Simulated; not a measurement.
# C4, a composed functional: a self-consistent calculation at fixed positions

Program: an electronic-structure code (development build), plane waves with its own PAW datasets. The system is an isolated atom, molecule or cluster in a periodic box.

## Input

Lengths are in Å, energies in eV and positions fractional. Keys for the starting density, mixing and convergence are left out.

```yaml
crystal:
  lattice:
    - [14.21916, 0.0, 0.0]
    - [0.0, 13.973841, 0.0]
    - [0.0, 0.0, 12.611047]
  atoms:
    - { symbol: C, position: [0.418853918, 0.513192282, 0.508745111] }
    - { symbol: C, position: [0.489627917, 0.573792868, 0.527735437] }
    - { symbol: C, position: [0.581146082, 0.535442127, 0.507994513] }
    - { symbol: C, position: [0.436499891, 0.426207132, 0.472264563] }
kpoints:
  mp_grid: { grid: [1, 1, 1], shift: [0.0, 0.0, 0.0] }
magnetization:
  spin_polarized: false
scf:
  occupations: { method: fermi_dirac }
  lower_state_search: "off"
hamiltonian:
  pseudopotentials: { kind: paw }
  xc: { exchange: slater, correlation: vwn5 }
basis:
  ecutwfc: 420
```

## Result

- Free energy: -957.7656 eV per cell, -239.4414 eV per atom (its zero depends on the PAW datasets)
- Energy extrapolated to zero smearing: -957.6665 eV per cell
- Valence electrons: 16
- k-points at the start of the run: 1
- Spin: not polarised

Electrons near each atom are the smooth valence density's integral over a sphere (radii in Å: C 1.06). The spheres may overlap, only waves up to 11 Å⁻¹ are summed, and the values aren't ionic charges.

| Atom | Electrons |
|---|---|
| C 1 | 4.48 |
| C 2 | 4.26 |
| C 3 | 3.47 |
| C 4 | 3.70 |

Long-wave Fourier components of the smooth valence density, as its integral over the cell times exp(-iG·r), in electrons:

| h k l | d, Å | Re | Im |
|---|---|---|---|
| 1 0 0 | 14.219 | -14.2 | -1.69 |
| 0 1 0 | 13.974 | -14.6 | 1.07 |
| 0 0 1 | 12.611 | -15.3 | 0.35 |
| 1 1 0 | 9.967 | 12.1 | 0.47 |
| 1 -1 0 | 9.967 | 13.8 | 2.53 |
| 1 0 1 | 9.435 | 13.4 | 1.27 |
| 1 0 -1 | 9.435 | 13.8 | 1.96 |
| 0 1 1 | 9.362 | 13.3 | -1.39 |
| 0 1 -1 | 9.362 | 14.6 | -0.68 |
| 1 1 1 | 7.819 | -10.8 | 0.03 |
| 1 1 -1 | 7.819 | -12.4 | -0.90 |
| 1 -1 1 | 7.819 | -13.6 | -2.21 |
| 1 -1 -1 | 7.819 | -12.7 | -2.65 |
| 2 0 0 | 7.110 | 9.79 | 2.98 |

This state isn't known to be the ground state.
